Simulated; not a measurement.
# Cd8C2, PBE: a self-consistent calculation at fixed positions

Program: an electronic-structure code (development build), plane waves with its own PAW datasets. The cell is a known structure type with other elements put in, then strained and with its atoms displaced. It was generated, and needn't be a real material.

## Input

Lengths are in Å, energies in eV and positions fractional. Keys for the starting density, mixing and convergence are left out.

```yaml
crystal:
  lattice:
    - [-0.019239, 5.607324, -0.017833]
    - [5.470031, -2.822445, 0.032255]
    - [0.047299, 2.833507, -9.478097]
  atoms:
    - { symbol: Cd, position: [0.253152, 0.819256, 0.605518] }
    - { symbol: Cd, position: [0.040709, 0.68962, 0.896748] }
    - { symbol: Cd, position: [0.743683, 0.175933, 0.394958] }
    - { symbol: Cd, position: [0.963081, 0.316307, 0.106403] }
    - { symbol: C, position: [0.323749, 0.744114, 0.7502] }
    - { symbol: C, position: [0.680669, 0.247339, 0.250452] }
    - { symbol: Cd, position: [0.398396, 0.50217, 0.712859] }
    - { symbol: Cd, position: [0.612196, 0.993586, 0.781412] }
    - { symbol: Cd, position: [0.610654, 0.515759, 0.282702] }
    - { symbol: Cd, position: [0.397581, 0.997987, 0.221218] }
kpoints:
  mp_grid: { grid: [4, 4, 2], shift: [0.0, 0.5, 0.5] }
magnetization:
  spin_polarized: false
scf:
  occupations: { method: fermi_dirac }
  lower_state_search: "off"
hamiltonian:
  pseudopotentials: { kind: paw }
  xc: pbe
basis:
  ecutwfc: 420
```

## Result

- Free energy: -66510.0146 eV per cell, -6651.0015 eV per atom (its zero depends on the PAW datasets)
- Energy extrapolated to zero smearing: -66509.8799 eV per cell
- Valence electrons: 168
- k-points at the start of the run: 16
- Spin: not polarised

Electrons near each atom are the smooth valence density's integral over a sphere (radii in Å: Cd 1.40, C 1.06). The spheres may overlap, only waves up to 11 Å⁻¹ are summed, and the values aren't ionic charges.

| Atom | Electrons |
|---|---|
| Cd 1 | 19.23 |
| Cd 2 | 19.24 |
| Cd 3 | 19.30 |
| Cd 4 | 19.29 |
| C 5 | 5.39 |
| C 6 | 5.31 |
| Cd 7 | 19.32 |
| Cd 8 | 19.29 |
| Cd 9 | 19.06 |
| Cd 10 | 19.33 |

Long-wave Fourier components of the smooth valence density, as its integral over the cell times exp(-iG·r), in electrons:

| h k l | d, Å | Re | Im |
|---|---|---|---|
| 0 0 1 | 9.469 | -1.08 | -0.44 |
| 0 1 0 | 5.460 | 1.65 | 3.38 |
| 1 -1 1 | 4.842 | -20.6 | 0.54 |
| 1 -1 0 | 4.830 | -55.4 | 2.51 |
| 1 0 1 | 4.819 | 58.8 | 0.07 |
| 1 0 0 | 4.803 | -23.9 | 1.22 |
| 0 0 2 | 4.735 | -51.2 | -0.49 |
| 0 1 1 | 4.734 | -51.1 | 0.03 |
| 0 1 -1 | 4.727 | 34.6 | 0.03 |
| 1 -1 2 | 3.930 | 5.50 | -2.30 |
| 1 0 2 | 3.919 | 16.5 | -1.48 |
| 1 -1 -1 | 3.911 | 14.5 | -1.18 |
| 1 0 -1 | 3.895 | -3.53 | 0.04 |
| 0 1 2 | 3.580 | -1.64 | 0.45 |

This state isn't known to be the ground state.
